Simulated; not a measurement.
# Tl2Fe2O2, PBEsol: a self-consistent calculation at fixed positions

Program: an electronic-structure code (development build), plane waves with its own PAW datasets. The cell is a known structure type with other elements put in, at an estimated volume. It was generated, and needn't be a real material.

## Input

Lengths are in Å, energies in eV and positions fractional. Keys for the starting density, mixing and convergence are left out.

```yaml
crystal:
  lattice:
    - [0.0, 3.17591639, 0.0]
    - [5.64402621, -1.58795769, 0.0]
    - [1.56587298, 0.0, -5.28629939]
  atoms:
    - { symbol: Tl, position: [0.362, 0.724, 0.851] }
    - { symbol: Tl, position: [0.638, 0.276, 0.149] }
    - { symbol: Fe, position: [0.128, 0.256, 0.654] }
    - { symbol: Fe, position: [0.872, 0.744, 0.346] }
    - { symbol: O, position: [0.748, 0.496, 0.76] }
    - { symbol: O, position: [0.252, 0.504, 0.24] }
kpoints:
  mp_grid: { grid: [6, 4, 4], shift: [0.0, 0.5, 0.5] }
magnetization:
  spin_polarized: false
scf:
  occupations: { method: cold, width: 0.0415 }
  lower_state_search: "off"
hamiltonian:
  pseudopotentials: { kind: paw }
  xc: pbesol
basis:
  ecutwfc: 420
```

## Result

- Free energy: -32600.1956 eV per cell, -5433.3659 eV per atom (its zero depends on the PAW datasets)
- Energy extrapolated to zero smearing: -32600.1964 eV per cell
- Valence electrons: 70
- k-points at the start of the run: 48
- Spin: not polarised

Electrons near each atom are the smooth valence density's integral over a sphere (radii in Å: Tl 1.40, Fe 1.40, O 0.95). The spheres may overlap, only waves up to 11 Å⁻¹ are summed, and the values aren't ionic charges.

| Atom | Electrons |
|---|---|
| Tl 1 | 11.52 |
| Tl 2 | 11.52 |
| Fe 3 | 15.13 |
| Fe 4 | 15.13 |
| O 5 | 5.65 |
| O 6 | 5.65 |

Long-wave Fourier components of the smooth valence density, as its integral over the cell times exp(-iG·r), in electrons:

| h k l | d, Å | Re | Im |
|---|---|---|---|
| 0 1 0 | 5.412 | -15.2 | 0.00 |
| 0 0 1 | 5.286 | -3.16 | 0.00 |
| 0 1 1 | 4.469 | 5.55 | 0.00 |
| 0 1 -1 | 3.337 | -9.34 | 0.00 |
| 1 0 0 | 3.047 | 6.71 | 0.00 |
| 1 -1 0 | 3.047 | 6.71 | 0.00 |
| 0 2 1 | 2.746 | 7.11 | 0.00 |
| 1 0 1 | 2.736 | -1.05 | 0.00 |
| 1 -1 -1 | 2.736 | -1.05 | 0.00 |
| 0 2 0 | 2.706 | -24.8 | 0.00 |
| 0 1 2 | 2.696 | -22.5 | 0.00 |
| 0 0 2 | 2.643 | -19.0 | 0.00 |
| 1 0 -1 | 2.553 | -23.9 | 0.00 |
| 1 -1 1 | 2.553 | -23.9 | 0.00 |

This state isn't known to be the ground state.
